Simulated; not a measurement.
# SeErBeO2, r2SCAN: a self-consistent calculation at fixed positions

Program: an electronic-structure code (development build), plane waves with its own PAW datasets. The cell is a stack of two films. It was generated, and needn't be a real material.

## Input

Lengths are in Å, energies in eV and positions fractional. Keys for the starting density, mixing and convergence are left out.

```yaml
crystal:
  lattice:
    - [3.731364, -0.014431, -0.039581]
    - [1.853184, 3.029993, 0.03044]
    - [-0.077993, 0.11429, 6.803827]
  atoms:
    - { symbol: Se, position: [0.772739, 0.166853, 0.431471] }
    - { symbol: Er, position: [0.156001, 0.536776, 0.183979] }
    - { symbol: Be, position: [0.39756, 0.2058, 0.788306] }
    - { symbol: O, position: [0.001288, 0.958065, 0.857424] }
    - { symbol: O, position: [0.699702, 0.555497, 0.739868] }
kpoints:
  mp_grid: { grid: [6, 6, 3], shift: [0.0, 0.5, 0.5] }
magnetization:
  spin_polarized: true
scf:
  occupations: { method: methfessel_paxton, width: 0.0267 }
hamiltonian:
  pseudopotentials: { kind: paw }
  xc: r2scan
basis:
  ecutwfc: 500
```

## Result

- Free energy: -18805.8972 eV per cell, -3761.1794 eV per atom (its zero depends on the PAW datasets)
- Energy extrapolated to zero smearing: -18805.8973 eV per cell
- Valence electrons: 52
- k-points at the start of the run: 54
- Spin: collinear
- Total spin moment of the cell: about 4.0 μB

Electrons near each atom are the smooth valence density's integral over a sphere (radii in Å: Se 1.40, Er 1.40, Be 1.31, O 0.95). The spheres may overlap, only waves up to 11 Å⁻¹ are summed, and the values aren't ionic charges. The spin moments are the program's own, from other spheres that don't overlap.

| Atom | Electrons | Spin moment, μB |
|---|---|---|
| Se 1 | 15.22 | 0.02 |
| Er 2 | 19.98 | 2.90 |
| Be 3 | 1.50 | -0.01 |
| O 4 | 5.49 | 0.35 |
| O 5 | 5.47 | 0.61 |

Long-wave Fourier components of the smooth valence density, as its integral over the cell times exp(-iG·r), in electrons:

| h k l | d, Å | Re | Im |
|---|---|---|---|
| 0 0 1 | 6.800 | -1.93 | -12.7 |
| 0 0 2 | 3.400 | -9.20 | 2.07 |
| 1 0 0 | 3.189 | 12.8 | 2.97 |
| 1 1 0 | 3.168 | 9.29 | 15.1 |
| 0 1 0 | 3.036 | -8.32 | -3.78 |
| 1 0 -1 | 2.928 | 14.8 | -8.61 |
| 1 1 -1 | 2.873 | -25.4 | -0.46 |
| 1 1 1 | 2.870 | 8.67 | 5.96 |
| 1 0 1 | 2.848 | -5.47 | -20.4 |
| 0 1 1 | 2.807 | -10.3 | 19.3 |
| 0 1 -1 | 2.739 | -3.98 | 0.64 |
| 1 0 -2 | 2.369 | 10.6 | 9.58 |
| 1 1 -2 | 2.319 | 3.31 | -14.8 |
| 1 1 2 | 2.316 | 12.0 | 10.6 |

This state isn't known to be the ground state. An open f shell has many self-consistent states, and a run often ends in a higher one.
